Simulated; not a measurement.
# I6PdRb2, PBE: a self-consistent calculation at fixed positions

Program: an electronic-structure code (development build), plane waves with its own PAW datasets. The cell is strained, with displaced atoms. It was generated, and needn't be a real material.

## Input

Lengths are in Å, energies in eV and positions fractional. Keys for the starting density, mixing and convergence are left out.

```yaml
crystal:
  lattice:
    - [0.036798, 5.626906, 5.633442]
    - [5.634214, 0.038647, 5.631593]
    - [5.62028, 5.611123, 0.052581]
  atoms:
    - { symbol: I, position: [0.761534, 0.250237, 0.228223] }
    - { symbol: I, position: [0.248304, 0.75844, 0.221752] }
    - { symbol: I, position: [0.255778, 0.741591, 0.762269] }
    - { symbol: I, position: [0.757255, 0.251111, 0.753749] }
    - { symbol: I, position: [0.222881, 0.245767, 0.764936] }
    - { symbol: I, position: [0.787127, 0.761576, 0.228789] }
    - { symbol: Pd, position: [0.984735, 0.996709, 0.024144] }
    - { symbol: Rb, position: [0.22945, 0.254428, 0.254555] }
    - { symbol: Rb, position: [0.747726, 0.761076, 0.747501] }
kpoints:
  mp_grid: { grid: [3, 3, 3], shift: [0.5, 0.5, 0.0] }
magnetization:
  spin_polarized: false
scf:
  occupations: { method: fermi_dirac }
  lower_state_search: "off"
hamiltonian:
  pseudopotentials: { kind: paw }
  xc: pbe
basis:
  ecutwfc: 420
```

## Result

- Free energy: -58591.1966 eV per cell, -6510.1330 eV per atom (its zero depends on the PAW datasets)
- Energy extrapolated to zero smearing: -58591.1496 eV per cell
- Valence electrons: 138
- k-points at the start of the run: 14
- Spin: not polarised

Electrons near each atom are the smooth valence density's integral over a sphere (radii in Å: I 1.40, Pd 1.40, Rb 1.40). The spheres may overlap, only waves up to 11 Å⁻¹ are summed, and the values aren't ionic charges.

| Atom | Electrons |
|---|---|
| I 1 | 15.10 |
| I 2 | 15.10 |
| I 3 | 15.05 |
| I 4 | 15.06 |
| I 5 | 15.08 |
| I 6 | 15.18 |
| Pd 7 | 17.43 |
| Rb 8 | 7.44 |
| Rb 9 | 7.44 |

Long-wave Fourier components of the smooth valence density, as its integral over the cell times exp(-iG·r), in electrons:

| h k l | d, Å | Re | Im |
|---|---|---|---|
| 1 1 1 | 6.521 | 24.5 | -0.60 |
| 1 0 0 | 6.465 | 24.3 | 1.33 |
| 0 1 0 | 6.462 | 17.8 | 0.23 |
| 0 0 1 | 6.440 | 25.2 | -1.97 |
| 0 1 1 | 5.609 | 30.4 | -1.64 |
| 1 1 0 | 5.606 | 31.4 | 0.84 |
| 1 0 1 | 5.599 | 30.6 | -4.51 |
| 1 2 1 | 3.983 | 0.23 | 0.18 |
| 2 1 1 | 3.981 | 1.37 | 1.77 |
| 1 1 2 | 3.971 | 0.66 | -6.17 |
| 1 -1 0 | 3.955 | -0.44 | 3.84 |
| 1 0 -1 | 3.947 | 0.73 | 5.20 |
| 0 1 -1 | 3.943 | 0.08 | 5.46 |
| 2 2 1 | 3.399 | 8.26 | 1.76 |

This state isn't known to be the ground state.
